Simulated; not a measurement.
# I2Cd2O8H2Ag10Er5In5, a composed functional: a self-consistent calculation at fixed positions

Program: an electronic-structure code (development build), plane waves with its own PAW datasets. The cell is a stack of two films. It was generated, and needn't be a real material.

## Input

Lengths are in Å, energies in eV and positions fractional. Keys for the starting density, mixing and convergence are left out.

```yaml
crystal:
  lattice:
    - [4.693776, -0.052571, -0.009483]
    - [0.073812, -6.72359, -0.068846]
    - [-0.036535, 0.191632, 18.477641]
  atoms:
    - { symbol: I, position: [0.565638, 0.895506, 0.270644] }
    - { symbol: I, position: [0.553952, 0.390907, 0.032873] }
    - { symbol: Cd, position: [0.058706, 0.136296, 0.15044] }
    - { symbol: Cd, position: [0.052205, 0.64254, 0.149403] }
    - { symbol: O, position: [0.350265, 0.896454, 0.185993] }
    - { symbol: O, position: [0.353116, 0.399667, 0.115972] }
    - { symbol: O, position: [0.792724, 0.679258, 0.244223] }
    - { symbol: O, position: [0.792308, 0.179768, 0.055104] }
    - { symbol: O, position: [0.330018, 0.679653, 0.247928] }
    - { symbol: O, position: [0.331179, 0.176953, 0.056672] }
    - { symbol: O, position: [0.888323, 0.390104, 0.203061] }
    - { symbol: O, position: [0.888771, 0.895532, 0.097098] }
    - { symbol: H, position: [0.787869, 0.38971, 0.251842] }
    - { symbol: H, position: [0.790379, 0.889677, 0.051316] }
    - { symbol: Ag, position: [0.942216, 0.221375, 0.390727] }
    - { symbol: Ag, position: [0.450609, 0.722398, 0.523843] }
    - { symbol: Ag, position: [0.945382, 0.219671, 0.658843] }
    - { symbol: Ag, position: [0.449033, 0.722226, 0.792924] }
    - { symbol: Ag, position: [0.944519, 0.219155, 0.925512] }
    - { symbol: Ag, position: [0.950889, 0.715153, 0.390567] }
    - { symbol: Ag, position: [0.4503, 0.220549, 0.524445] }
    - { symbol: Ag, position: [0.94721, 0.719002, 0.658075] }
    - { symbol: Ag, position: [0.453165, 0.221683, 0.791577] }
    - { symbol: Ag, position: [0.947128, 0.721361, 0.926379] }
    - { symbol: Er, position: [0.444176, 0.973009, 0.389116] }
    - { symbol: Er, position: [0.951999, 0.475499, 0.523446] }
    - { symbol: Er, position: [0.446729, 0.967723, 0.655565] }
    - { symbol: Er, position: [0.953478, 0.476539, 0.791235] }
    - { symbol: Er, position: [0.446033, 0.964842, 0.926917] }
    - { symbol: In, position: [0.453776, 0.472509, 0.390175] }
    - { symbol: In, position: [0.943455, 0.969982, 0.523057] }
    - { symbol: In, position: [0.449568, 0.466621, 0.6578] }
    - { symbol: In, position: [0.952436, 0.970848, 0.793563] }
    - { symbol: In, position: [0.451576, 0.471345, 0.928315] }
kpoints:
  mp_grid: { grid: [4, 3, 1], shift: [0.5, 0.0, 0.0] }
magnetization:
  spin_polarized: false
scf:
  occupations: { method: fermi_dirac, width: 0.0442 }
  lower_state_search: "off"
hamiltonian:
  pseudopotentials: { kind: paw }
  xc:
    exchange: { pbe: { weight: 1.0, kappa: 1.296, mu: 0.2194 } }
    correlation: pbesol
basis:
  ecutwfc: 420
```

## Result

- Free energy: -200824.6835 eV per cell, -5906.6083 eV per atom (its zero depends on the PAW datasets)
- Energy extrapolated to zero smearing: -200824.1808 eV per cell
- Valence electrons: 489
- k-points at the start of the run: 6
- Spin: not polarised

Electrons near each atom are the smooth valence density's integral over a sphere (radii in Å: I 1.40, Cd 1.40, O 0.95, H 0.66, Ag 1.40, Er 1.40, In 1.40). The spheres may overlap, only waves up to 11 Å⁻¹ are summed, and the values aren't ionic charges.

| Atom | Electrons |
|---|---|
| I 1 | 16.28 |
| I 2 | 16.71 |
| Cd 3 | 19.01 |
| Cd 4 | 18.94 |
| O 5 | 5.73 |
| O 6 | 5.79 |
| O 7 | 5.72 |
| O 8 | 5.75 |
| O 9 | 5.65 |
| O 10 | 5.75 |
| O 11 | 5.80 |
| O 12 | 5.87 |
| H 13 | 0.93 |
| H 14 | 1.08 |
| Ag 15 | 18.13 |
| Ag 16 | 18.22 |
| Ag 17 | 18.20 |
| Ag 18 | 18.22 |
| Ag 19 | 18.17 |
| Ag 20 | 18.13 |
| Ag 21 | 18.21 |
| Ag 22 | 18.21 |
| Ag 23 | 18.20 |
| Ag 24 | 18.16 |
| Er 25 | 20.53 |
| Er 26 | 20.14 |
| Er 27 | 20.14 |
| Er 28 | 20.14 |
| Er 29 | 20.08 |
| In 30 | 11.48 |
| In 31 | 11.57 |
| In 32 | 11.58 |
| In 33 | 11.57 |
| In 34 | 12.27 |

Long-wave Fourier components of the smooth valence density, as its integral over the cell times exp(-iG·r), in electrons:

| h k l | d, Å | Re | Im |
|---|---|---|---|
| 0 0 1 | 18.475 | -19.7 | 38.7 |
| 0 0 2 | 9.237 | 12.0 | 8.16 |
| 0 1 0 | 6.721 | 8.60 | 3.60 |
| 0 1 -1 | 6.358 | -16.2 | -7.84 |
| 0 1 1 | 6.275 | 9.21 | -26.3 |
| 0 0 3 | 6.158 | -23.6 | -8.39 |
| 0 1 -2 | 5.489 | 5.13 | -38.3 |
| 0 1 2 | 5.383 | -19.2 | -22.1 |
| 1 0 0 | 4.693 | 9.74 | 1.20 |
| 0 0 4 | 4.619 | -34.7 | 36.1 |
| 0 1 -3 | 4.588 | 52.6 | -14.9 |
| 1 0 -1 | 4.552 | 11.7 | 9.00 |
| 1 0 1 | 4.545 | 6.35 | -14.5 |
| 0 1 3 | 4.495 | -5.77 | 4.92 |

This state isn't known to be the ground state.
